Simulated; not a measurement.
# SnMn3N, a composed functional: a self-consistent calculation at fixed positions

Program: an electronic-structure code (development build), plane waves with its own PAW datasets. The cell is strained, with displaced atoms. It was generated, and needn't be a real material.

## Input

Lengths are in Å, energies in eV and positions fractional. Keys for the starting density, mixing and convergence are left out.

```yaml
crystal:
  lattice:
    - [3.872802, -0.063659, 0.097304]
    - [-0.063659, 3.974124, 0.026407]
    - [0.097304, 0.026407, 3.947664]
  atoms:
    - { symbol: Sn, position: [0.967648, 0.034731, 0.029698] }
    - { symbol: Mn, position: [0.956578, 0.515102, 0.464267], spin: 4.5 }
    - { symbol: Mn, position: [0.480742, 0.019199, 0.496303], spin: -4.5 }
    - { symbol: Mn, position: [0.469809, 0.488719, 0.00689], spin: 4.5 }
    - { symbol: "N", position: [0.470326, 0.50346, 0.507766] }
kpoints:
  mp_grid: { grid: [5, 5, 5], shift: [0, 0, 0] }
magnetization:
  spin_polarized: true
scf:
  occupations: { method: fermi_dirac }
hamiltonian:
  pseudopotentials: { kind: paw }
  xc:
    exchange: pbe
    correlation: pbe
    exx: [{ coeff: 0.31, omega: 0.554 }, { coeff: 0.122 }]
basis:
  ecutwfc: 420
```

## Result

- Free energy: -18106.5233 eV per cell, -3621.3047 eV per atom (its zero depends on the PAW datasets)
- Energy extrapolated to zero smearing: -18106.5081 eV per cell
- Valence electrons: 64
- k-points at the start of the run: 63
- Spin: collinear
- Total spin moment of the cell: about 3.6 μB

Electrons near each atom are the smooth valence density's integral over a sphere (radii in Å: Sn 1.40, Mn 1.40, N 1.02). The spheres may overlap, only waves up to 11 Å⁻¹ are summed, and the values aren't ionic charges. The spin moments are the program's own, from other spheres that don't overlap.

| Atom | Electrons | Spin moment, μB |
|---|---|---|
| Sn 1 | 12.74 | -0.03 |
| Mn 2 | 15.09 | 3.16 |
| Mn 3 | 14.96 | -3.28 |
| Mn 4 | 14.97 | 3.31 |
| N 5 | 5.24 | -0.03 |

Long-wave Fourier components of the smooth valence density, as its integral over the cell times exp(-iG·r), in electrons:

| h k l | d, Å | Re | Im |
|---|---|---|---|
| 0 1 0 | 3.972 | -6.14 | -3.27 |
| 0 0 1 | 3.944 | -5.80 | -5.15 |
| 1 0 0 | 3.868 | -6.18 | 0.80 |
| 1 0 1 | 2.833 | 2.20 | -4.27 |
| 0 1 1 | 2.819 | 0.30 | -1.26 |
| 1 -1 0 | 2.818 | 1.12 | -0.97 |
| 0 1 -1 | 2.779 | 0.59 | -2.99 |
| 1 1 0 | 2.727 | 0.64 | 1.21 |
| 1 0 -1 | 2.695 | 0.38 | 1.78 |
| 1 -1 1 | 2.322 | 27.6 | 8.79 |
| 1 1 1 | 2.292 | 28.2 | 3.89 |
| 1 -1 -1 | 2.265 | 27.5 | 7.21 |
| 1 1 -1 | 2.197 | 27.6 | 2.36 |
| 0 2 0 | 1.986 | 28.8 | -4.41 |

This state isn't known to be the ground state.
